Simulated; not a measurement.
# Se4Eu2, r2SCAN: a self-consistent calculation at fixed positions

Program: an electronic-structure code (development build), plane waves with its own PAW datasets. The cell is a known structure type with other elements put in, then strained and with its atoms displaced. It was generated, and needn't be a real material.

## Input

Lengths are in Å, energies in eV and positions fractional. Keys for the starting density, mixing and convergence are left out.

```yaml
crystal:
  lattice:
    - [4.080431, 0.00158, -0.00077]
    - [0.00158, 4.077273, -0.002924]
    - [-0.001572, -0.005974, 8.355956]
  atoms:
    - { symbol: Se, position: [0.008954, 0.986298, 0.009993] }
    - { symbol: Se, position: [0.510644, 0.509086, 0.0019] }
    - { symbol: Se, position: [0.489046, 0.005545, 0.634649] }
    - { symbol: Se, position: [0.988469, 0.504549, 0.372855] }
    - { symbol: Eu, position: [0.494432, 0.987006, 0.270998] }
    - { symbol: Eu, position: [0.950071, 0.506049, 0.729662] }
kpoints:
  mp_grid: { grid: [5, 5, 2], shift: [0.5, 0.5, 0.5] }
magnetization:
  spin_polarized: false
scf:
  occupations: { method: gaussian, width: 0.0219 }
  lower_state_search: standard
hamiltonian:
  pseudopotentials: { kind: paw }
  xc: r2scan
basis:
  ecutwfc: 500
```

## Result

- Free energy: -39468.4890 eV per cell, -6578.0815 eV per atom (its zero depends on the PAW datasets)
- Energy extrapolated to zero smearing: -39468.4884 eV per cell
- Valence electrons: 98
- k-points at the start of the run: 25
- Spin: not polarised

Electrons near each atom are the smooth valence density's integral over a sphere (radii in Å: Se 1.40, Eu 1.40). The spheres may overlap, only waves up to 11 Å⁻¹ are summed, and the values aren't ionic charges.

| Atom | Electrons |
|---|---|
| Se 1 | 15.00 |
| Se 2 | 15.00 |
| Se 3 | 15.15 |
| Se 4 | 15.15 |
| Eu 5 | 14.66 |
| Eu 6 | 14.66 |

Long-wave Fourier components of the smooth valence density, as its integral over the cell times exp(-iG·r), in electrons:

| h k l | d, Å | Re | Im |
|---|---|---|---|
| 0 0 1 | 8.356 | 5.52 | -0.64 |
| 0 0 2 | 4.178 | 0.27 | -1.74 |
| 1 0 0 | 4.080 | -0.58 | 3.48 |
| 0 1 0 | 4.077 | -0.05 | 3.18 |
| 1 0 -1 | 3.667 | 2.26 | -3.32 |
| 0 1 -1 | 3.666 | -0.79 | 6.30 |
| 1 0 1 | 3.666 | -2.92 | 2.68 |
| 0 1 1 | 3.662 | 1.48 | -3.11 |
| 0 1 -2 | 2.920 | -0.41 | 18.2 |
| 1 0 -2 | 2.920 | 2.12 | -18.0 |
| 1 0 2 | 2.919 | 0.58 | 13.3 |
| 0 1 2 | 2.916 | -1.74 | -17.3 |
| 1 1 0 | 2.885 | -18.2 | -5.42 |
| 1 -1 0 | 2.883 | -17.9 | -6.55 |

This state isn't known to be the ground state.
